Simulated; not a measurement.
# HNiGe3, ωPBEh: a self-consistent calculation at fixed positions

Program: an electronic-structure code (development build), plane waves with its own PAW datasets. The cell is a known structure type with other elements put in, then strained and with its atoms displaced. It was generated, and needn't be a real material.

## Input

Lengths are in Å, energies in eV and positions fractional. Keys for the starting density, mixing and convergence are left out.

```yaml
crystal:
  lattice:
    - [-0.004427, 3.84279, -0.023011]
    - [3.811643, -0.004427, -0.066175]
    - [1.979185, 1.945462, -4.572472]
  atoms:
    - { symbol: H, position: [0.003323, 0.988627, 0.999444] }
    - { symbol: Ni, position: [0.634332, 0.670705, 0.680368] }
    - { symbol: Ge, position: [0.448372, 0.43463, 0.117777] }
    - { symbol: Ge, position: [0.755069, 0.265199, 0.47774] }
    - { symbol: Ge, position: [0.267196, 0.775752, 0.479403] }
kpoints:
  mp_grid: { grid: [3, 3, 3], shift: [0, 0, 0] }
magnetization:
  spin_polarized: false
scf:
  occupations: { method: fermi_dirac }
hamiltonian:
  pseudopotentials: { kind: paw }
  xc: wpbeh
basis:
  ecutwfc: 420
```

## Result

The hybrid ran on the mesh above. Its free energy and density were then corrected to a 5×5×4 mesh, by adding the change that a PBE run showed between the two meshes.

- Free energy: -18736.2541 eV per cell, -3747.2508 eV per atom (its zero depends on the PAW datasets)
- Valence electrons: 61
- k-points at the start of the run: 14
- Spin: not polarised

Electrons near each atom are the smooth valence density's integral over a sphere (radii in Å: H 0.66, Ni 1.38, Ge 1.40). The spheres may overlap, only waves up to 11 Å⁻¹ are summed, and the values aren't ionic charges.

| Atom | Electrons |
|---|---|
| H 1 | 0.50 |
| Ni 2 | 19.20 |
| Ge 3 | 13.46 |
| Ge 4 | 13.59 |
| Ge 5 | 13.60 |

Long-wave Fourier components of the smooth valence density, as its integral over the cell times exp(-iG·r), in electrons:

| h k l | d, Å | Re | Im |
|---|---|---|---|
| 0 0 1 | 4.526 | -20.2 | 3.45 |
| 0 1 1 | 3.555 | -18.7 | -8.42 |
| 1 0 1 | 3.552 | -13.7 | -9.26 |
| 1 0 0 | 3.522 | -19.7 | 7.68 |
| 0 1 0 | 3.470 | -15.1 | 8.65 |
| 1 -1 0 | 2.709 | 4.20 | 1.05 |
| 1 1 1 | 2.702 | 4.57 | 2.34 |
| 0 1 2 | 2.405 | 9.14 | 5.17 |
| 1 0 2 | 2.387 | 8.43 | 7.89 |
| 1 0 -1 | 2.360 | 8.55 | -3.97 |
| 1 1 2 | 2.354 | 17.0 | 5.85 |
| 1 -1 -1 | 2.341 | 21.0 | -7.89 |
| 0 1 -1 | 2.327 | 8.58 | -6.63 |
| 1 -1 1 | 2.308 | 14.7 | 6.29 |

This state isn't known to be the ground state.
